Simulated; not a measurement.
# Ge4Ni2Tb2, r2SCAN: a self-consistent calculation at fixed positions

Program: an electronic-structure code (development build), plane waves with its own PAW datasets. The cell is a slab in vacuum. It was generated, and needn't be a real material.

## Input

Lengths are in Å, energies in eV and positions fractional. Keys for the starting density, mixing and convergence are left out.

```yaml
crystal:
  lattice:
    - [4.13175, 0.0, 0.0]
    - [2.500117, 8.333939, 0.0]
    - [0.0, 0.0, 19.12251683]
  atoms:
    - { symbol: Ge, position: [0.403508, 0.082544, 0.55159988] }
    - { symbol: Ge, position: [0.524172, 0.905055, 0.44914941] }
    - { symbol: Ge, position: [0.676937, 0.497814, 0.55260167] }
    - { symbol: Ge, position: [0.249723, 0.496133, 0.4509196] }
    - { symbol: Ni, position: [0.284918, 0.363228, 0.55549784] }
    - { symbol: Ni, position: [0.695357, 0.631935, 0.44450216] }
    - { symbol: Tb, position: [0.050697, 0.786581, 0.54751835] }
    - { symbol: Tb, position: [0.896535, 0.205987, 0.44653371] }
kpoints:
  mp_grid: { grid: [5, 2, 1], shift: [0.0, 0.5, 0.0] }
magnetization:
  spin_polarized: false
scf:
  occupations: { method: fermi_dirac }
hamiltonian:
  pseudopotentials: { kind: paw }
  xc: r2scan
efield:
  axis: 3
  dipole_correction: true
  amplitude: 0.129
basis:
  ecutwfc: 500
```

## Result

- Free energy: -48804.9846 eV per cell, -6100.6231 eV per atom (its zero depends on the PAW datasets)
- Energy extrapolated to zero smearing: -48804.7825 eV per cell
- Valence electrons: 130
- k-points at the start of the run: 5
- Spin: not polarised

Electrons near each atom are the smooth valence density's integral over a sphere (radii in Å: Ge 1.40, Ni 1.38, Tb 1.40). The spheres may overlap, only waves up to 11 Å⁻¹ are summed, and the values aren't ionic charges.

| Atom | Electrons |
|---|---|
| Ge 1 | 13.00 |
| Ge 2 | 13.07 |
| Ge 3 | 13.13 |
| Ge 4 | 13.19 |
| Ni 5 | 17.81 |
| Ni 6 | 17.82 |
| Tb 7 | 16.77 |
| Tb 8 | 16.74 |

Long-wave Fourier components of the smooth valence density, as the integral over the cell of the density times exp(-iG·r), in electrons:

| h k l | d, Å | Re | Im |
|---|---|---|---|
| 0 0 1 | 19.122 | -122 | -0.34 |
| 0 0 2 | 9.561 | 98.4 | 0.54 |
| 0 1 0 | 8.334 | -18.3 | 0.25 |
| 0 1 1 | 7.640 | 20.0 | -0.74 |
| 0 1 -1 | 7.640 | 14.0 | -0.13 |
| 0 0 3 | 6.374 | -65.3 | -0.53 |
| 0 1 2 | 6.282 | -19.0 | 1.40 |
| 0 1 -2 | 6.282 | -8.05 | 0.43 |
| 0 1 3 | 5.063 | 15.6 | -2.02 |
| 0 1 -3 | 5.063 | 1.26 | -1.09 |
| 0 0 4 | 4.781 | 28.3 | 0.33 |
| 0 2 0 | 4.167 | 4.41 | 0.39 |
| 0 1 4 | 4.147 | -10.5 | 2.37 |
| 0 1 -4 | 4.147 | 5.22 | 1.91 |

This state isn't known to be the ground state. Spin polarisation was switched off, and a magnetic state may lie much lower.
